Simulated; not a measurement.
# H, PBE: a self-consistent calculation at fixed positions

Program: an electronic-structure code (development build), plane waves with its own PAW datasets. The system is an isolated atom, molecule or cluster in a periodic box.

## Input

Lengths are in Å, energies in eV and positions fractional. Keys for the starting density, mixing and convergence are left out.

```yaml
crystal:
  lattice:
    - [7.108241, 0.0, 0.0]
    - [0.0, 7.108241, 0.0]
    - [0.0, 0.0, 7.108241]
  atoms:
    - { symbol: H, position: [0.5, 0.5, 0.5], spin: 1.0 }
kpoints:
  mp_grid: { grid: [1, 1, 1], shift: [0.0, 0.0, 0.0] }
magnetization:
  spin_polarized: true
scf:
  occupations: { method: gaussian, width: 0.0132 }
hamiltonian:
  pseudopotentials: { kind: paw }
  xc: pbe
basis:
  ecutwfc: 420
```

## Result

- Free energy: -13.6075 eV per cell, -13.6075 eV per atom (its zero depends on the PAW datasets)
- Energy extrapolated to zero smearing: -13.6075 eV per cell
- Valence electrons: 1
- k-points at the start of the run: 1
- Spin: collinear
- Total spin moment of the cell: about 1.0 μB

Electrons near each atom are the smooth valence density's integral over a sphere (radii in Å: H 0.66). The spheres may overlap, only waves up to 11 Å⁻¹ are summed, and the values aren't ionic charges. The spin moments are the program's own, from other spheres that don't overlap.

| Atom | Electrons | Spin moment, μB |
|---|---|---|
| H 1 | 0.45 | 1.00 |

Long-wave Fourier components of the smooth valence density, as its integral over the cell times exp(-iG·r), in electrons:

| h k l | d, Å | Re | Im |
|---|---|---|---|
| 0 0 1 | 7.108 | -0.89 | 0.00 |
| 0 1 0 | 7.108 | -0.89 | 0.00 |
| 1 0 0 | 7.108 | -0.89 | 0.00 |
| 0 1 1 | 5.026 | 0.80 | 0.00 |
| 0 1 -1 | 5.026 | 0.80 | 0.00 |
| 1 0 1 | 5.026 | 0.80 | 0.00 |
| 1 0 -1 | 5.026 | 0.80 | 0.00 |
| 1 1 0 | 5.026 | 0.80 | 0.00 |
| 1 -1 0 | 5.026 | 0.80 | 0.00 |
| 1 1 1 | 4.104 | -0.72 | 0.00 |
| 1 1 -1 | 4.104 | -0.72 | 0.00 |
| 1 -1 1 | 4.104 | -0.72 | 0.00 |
| 1 -1 -1 | 4.104 | -0.72 | 0.00 |
| 0 0 2 | 3.554 | 0.66 | 0.00 |

This state isn't known to be the ground state.
